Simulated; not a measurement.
# In2Ge4, a composed functional: a self-consistent calculation at fixed positions

Program: an electronic-structure code (development build), plane waves with its own PAW datasets. The cell is a known structure type with other elements put in, then strained and with its atoms displaced. It was generated, and needn't be a real material.

## Input

Lengths are in Å, energies in eV and positions fractional. Keys for the starting density, mixing and convergence are left out.

```yaml
crystal:
  lattice:
    - [-0.004315, 2.747765, 4.65108]
    - [0.008694, -2.721447, 4.635676]
    - [4.84138, 2.723144, 0.00996]
  atoms:
    - { symbol: In, position: [0.020536, 0.989062, 0.989264] }
    - { symbol: In, position: [0.238474, 0.254688, 0.502984] }
    - { symbol: Ge, position: [0.679355, 0.326945, 0.660304] }
    - { symbol: Ge, position: [0.3406, 0.668196, 0.338615] }
    - { symbol: Ge, position: [0.568818, 0.929287, 0.849623] }
    - { symbol: Ge, position: [0.903734, 0.591743, 0.170343] }
kpoints:
  mp_grid: { grid: [3, 3, 2], shift: [0, 0, 0] }
magnetization:
  spin_polarized: false
scf:
  occupations: { method: fermi_dirac }
hamiltonian:
  pseudopotentials: { kind: paw }
  xc: { exchange: pbe, correlation: pbe, exx: { coeff: 0.205 } }
basis:
  ecutwfc: 420
```

## Result

The hybrid ran on the mesh above. Its free energy and density were then corrected to a 4×4×4 mesh, by adding the change that a PBE run showed between the two meshes.

- Free energy: -28380.9238 eV per cell, -4730.1540 eV per atom (its zero depends on the PAW datasets)
- Valence electrons: 82
- k-points at the start of the run: 10
- Spin: not polarised

Electrons near each atom are the smooth valence density's integral over a sphere (radii in Å: In 1.40, Ge 1.40). The spheres may overlap, only waves up to 11 Å⁻¹ are summed, and the values aren't ionic charges.

| Atom | Electrons |
|---|---|
| In 1 | 11.48 |
| In 2 | 11.49 |
| Ge 3 | 12.74 |
| Ge 4 | 12.75 |
| Ge 5 | 12.75 |
| Ge 6 | 12.74 |

Long-wave Fourier components of the smooth valence density, as its integral over the cell times exp(-iG·r), in electrons:

| h k l | d, Å | Re | Im |
|---|---|---|---|
| 0 0 1 | 4.848 | 0.01 | 0.04 |
| 1 1 0 | 4.643 | -0.03 | -2.61 |
| 1 0 0 | 4.253 | -1.72 | 1.06 |
| 1 0 1 | 4.241 | -1.60 | -0.98 |
| 0 1 0 | 4.238 | -0.81 | 1.94 |
| 0 1 -1 | 4.222 | -1.42 | -1.32 |
| 1 1 1 | 3.355 | -5.54 | 1.22 |
| 1 1 -1 | 3.352 | -5.04 | -0.89 |
| 1 -1 1 | 2.735 | -0.01 | -4.47 |
| 1 0 -1 | 2.672 | 21.2 | 22.0 |
| 0 1 1 | 2.669 | 27.2 | 25.8 |
| 1 0 2 | 2.663 | 24.1 | -25.5 |
| 0 1 -2 | 2.658 | 25.7 | -24.8 |
| 2 1 0 | 2.603 | -2.01 | -2.59 |

This state isn't known to be the ground state.
